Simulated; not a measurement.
# BaS, PBE: a self-consistent calculation at fixed positions

Program: an electronic-structure code (development build), plane waves with its own PAW datasets. The cell is a known structure type with other elements put in, then strained and with its atoms displaced. It was generated, and needn't be a real material.

## Input

Lengths are in Å, energies in eV and positions fractional. Keys for the starting density, mixing and convergence are left out.

```yaml
crystal:
  lattice:
    - [-0.004652, 3.273629, 3.232182]
    - [3.306733, -0.010089, 3.237619]
    - [3.292293, 3.264625, 0.004351]
  atoms:
    - { symbol: Ba, position: [0.018509, 0.969329, 0.002385] }
    - { symbol: S, position: [0.513685, 0.512214, 0.489685] }
kpoints:
  mp_grid: { grid: [5, 5, 5], shift: [0.5, 0.0, 0.0] }
magnetization:
  spin_polarized: false
scf:
  occupations: { method: fermi_dirac, width: 0.0405 }
  lower_state_search: "off"
hamiltonian:
  pseudopotentials: { kind: paw }
  xc: pbe
basis:
  ecutwfc: 420
```

## Result

- Free energy: -6855.8193 eV per cell, -3427.9097 eV per atom (its zero depends on the PAW datasets)
- Energy extrapolated to zero smearing: -6855.8193 eV per cell
- Valence electrons: 16
- k-points at the start of the run: 63
- Spin: not polarised

Electrons near each atom are the smooth valence density's integral over a sphere (radii in Å: Ba 1.40, S 1.32). The spheres may overlap, only waves up to 11 Å⁻¹ are summed, and the values aren't ionic charges.

| Atom | Electrons |
|---|---|
| Ba 1 | 7.34 |
| S 2 | 5.29 |

Long-wave Fourier components of the smooth valence density, as its integral over the cell times exp(-iG·r), in electrons:

| h k l | d, Å | Re | Im |
|---|---|---|---|
| 0 1 0 | 3.786 | 1.02 | 1.23 |
| 1 0 0 | 3.778 | 1.07 | -0.24 |
| 1 1 1 | 3.771 | 1.10 | 0.67 |
| 0 0 1 | 3.764 | 1.10 | -0.32 |
| 0 1 1 | 3.302 | 7.17 | 0.67 |
| 1 0 1 | 3.274 | 7.10 | -0.58 |
| 1 1 0 | 3.233 | 6.93 | -0.22 |
| 1 -1 0 | 2.332 | 3.16 | -0.57 |
| 1 1 2 | 2.318 | 3.19 | 0.04 |
| 1 2 1 | 2.313 | 3.08 | 0.21 |
| 1 0 -1 | 2.307 | 3.10 | -0.39 |
| 0 1 -1 | 2.301 | 3.05 | 0.17 |
| 2 1 1 | 2.300 | 3.07 | -0.34 |
| 0 2 1 | 1.990 | 0.20 | 0.42 |

This state isn't known to be the ground state.
